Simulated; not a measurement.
# O7As2Mg2, a composed functional: a self-consistent calculation at fixed positions

Program: an electronic-structure code (development build), plane waves with its own PAW datasets. The cell is a slab in vacuum. It was generated, and needn't be a real material.

## Input

Lengths are in Å, energies in eV and positions fractional. Keys for the starting density, mixing and convergence are left out.

```yaml
crystal:
  lattice:
    - [5.239842, 0.0, 0.0]
    - [-1.290685, -5.078454, 0.0]
    - [0.0, 0.0, 20.64762924]
  atoms:
    - { symbol: O, position: [0.213167, 0.562177, 0.58833046] }
    - { symbol: O, position: [0.661357, 0.987947, 0.45514217] }
    - { symbol: O, position: [0.990418, 0.64731, 0.45973366] }
    - { symbol: O, position: [0.570003, 0.208745, 0.58261901] }
    - { symbol: As, position: [0.349774, 0.349323, 0.54685343] }
    - { symbol: As, position: [0.883685, 0.84593, 0.49769727] }
    - { symbol: O, position: [0.465605, 0.469376, 0.46954101] }
    - { symbol: O, position: [0.75358, 0.731566, 0.57553477] }
    - { symbol: O, position: [0.090569, 0.11317, 0.52551228] }
    - { symbol: Mg, position: [0.759746, 0.32368, 0.41166954] }
    - { symbol: Mg, position: [0.313386, 0.709058, 0.41458421] }
kpoints:
  mp_grid: { grid: [4, 4, 1], shift: [0.5, 0.5, 0.0] }
magnetization:
  spin_polarized: false
scf:
  occupations: { method: gaussian, width: 0.2128 }
  lower_state_search: "off"
hamiltonian:
  pseudopotentials: { kind: paw }
  xc: { exchange: { rpw86: 0.23, rpbe: 0.77 }, correlation: pbe }
efield:
  axis: 3
  dipole_correction: true
basis:
  ecutwfc: 420
```

## Result

- Free energy: -17574.4825 eV per cell, -1597.6802 eV per atom (its zero depends on the PAW datasets)
- Energy extrapolated to zero smearing: -17574.3772 eV per cell
- Valence electrons: 92
- k-points at the start of the run: 8
- Spin: not polarised

Electrons near each atom are the smooth valence density's integral over a sphere (radii in Å: O 0.95, As 1.40, Mg 1.40). The spheres may overlap, only waves up to 11 Å⁻¹ are summed, and the values aren't ionic charges.

| Atom | Electrons |
|---|---|
| O 1 | 5.57 |
| O 2 | 5.78 |
| O 3 | 6.10 |
| O 4 | 5.58 |
| As 5 | 16.61 |
| As 6 | 17.17 |
| O 7 | 5.79 |
| O 8 | 5.48 |
| O 9 | 6.04 |
| Mg 10 | 9.17 |
| Mg 11 | 9.35 |

Long-wave Fourier components of the smooth valence density, as the integral over the cell of the density times exp(-iG·r), in electrons:

| h k l | d, Å | Re | Im |
|---|---|---|---|
| 0 0 1 | 20.648 | -84.6 | -0.47 |
| 0 0 2 | 10.324 | 64.9 | 0.35 |
| 0 0 3 | 6.883 | -38.9 | 0.32 |
| 0 0 4 | 5.162 | 13.5 | -1.04 |
| 0 1 0 | 5.079 | -9.59 | 3.15 |
| 1 0 0 | 5.078 | -2.65 | 2.29 |
| 0 1 1 | 4.931 | 11.6 | -3.58 |
| 0 1 -1 | 4.931 | 3.92 | -2.90 |
| 1 0 1 | 4.931 | 5.77 | -3.69 |
| 1 0 -1 | 4.931 | -2.68 | -0.89 |
| 0 1 2 | 4.557 | -10.3 | 4.19 |
| 0 1 -2 | 4.557 | 4.48 | 2.77 |
| 1 0 2 | 4.557 | -6.26 | 4.77 |
| 1 0 -2 | 4.557 | 9.20 | -0.19 |

This state isn't known to be the ground state.
